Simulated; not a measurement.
# Cd2I2, r2SCAN: a self-consistent calculation at fixed positions

Program: an electronic-structure code (development build), plane waves with its own PAW datasets. The cell is a known structure type with other elements put in, then strained and with its atoms displaced. It was generated, and needn't be a real material.

## Input

Lengths are in Å, energies in eV and positions fractional. Keys for the starting density, mixing and convergence are left out.

```yaml
crystal:
  lattice:
    - [3.826071, 2.22501, 0.009902]
    - [3.841324, -2.251226, 0.008061]
    - [0.149197, -0.003704, -7.610202]
  atoms:
    - { symbol: Cd, position: [0.01101, 0.030185, 0.996665] }
    - { symbol: Cd, position: [0.544096, 0.491198, 0.534743] }
    - { symbol: I, position: [0.341333, 0.343592, 0.205925] }
    - { symbol: I, position: [0.678657, 0.697109, 0.783777] }
kpoints:
  mp_grid: { grid: [5, 5, 3], shift: [0.0, 0.5, 0.5] }
magnetization:
  spin_polarized: false
scf:
  occupations: { method: fermi_dirac }
  lower_state_search: "off"
hamiltonian:
  pseudopotentials: { kind: paw }
  xc: r2scan
basis:
  ecutwfc: 500
```

## Result

- Free energy: -31591.2668 eV per cell, -7897.8167 eV per atom (its zero depends on the PAW datasets)
- Energy extrapolated to zero smearing: -31591.2470 eV per cell
- Valence electrons: 74
- k-points at the start of the run: 38
- Spin: not polarised

Electrons near each atom are the smooth valence density's integral over a sphere (radii in Å: Cd 1.40, I 1.40). The spheres may overlap, only waves up to 11 Å⁻¹ are summed, and the values aren't ionic charges.

| Atom | Electrons |
|---|---|
| Cd 1 | 18.70 |
| Cd 2 | 18.91 |
| I 3 | 15.11 |
| I 4 | 15.29 |

Long-wave Fourier components of the smooth valence density, as its integral over the cell times exp(-iG·r), in electrons:

| h k l | d, Å | Re | Im |
|---|---|---|---|
| 0 0 1 | 7.611 | 7.93 | 4.61 |
| 0 1 0 | 3.877 | -10.9 | -2.43 |
| 1 0 0 | 3.854 | -11.3 | 3.89 |
| 1 1 0 | 3.833 | 16.5 | -4.71 |
| 0 0 2 | 3.805 | 8.05 | -7.22 |
| 0 1 1 | 3.468 | 6.93 | -2.73 |
| 1 0 1 | 3.449 | 5.74 | -7.00 |
| 1 1 1 | 3.447 | 15.8 | 0.41 |
| 0 1 -1 | 3.441 | 45.3 | -1.84 |
| 1 0 -1 | 3.427 | 45.3 | -3.73 |
| 1 1 -1 | 3.400 | -20.9 | 0.64 |
| 0 1 2 | 2.729 | 0.30 | 2.85 |
| 1 1 2 | 2.724 | 38.5 | -12.4 |
| 1 0 2 | 2.719 | 3.53 | 7.89 |

This state isn't known to be the ground state.
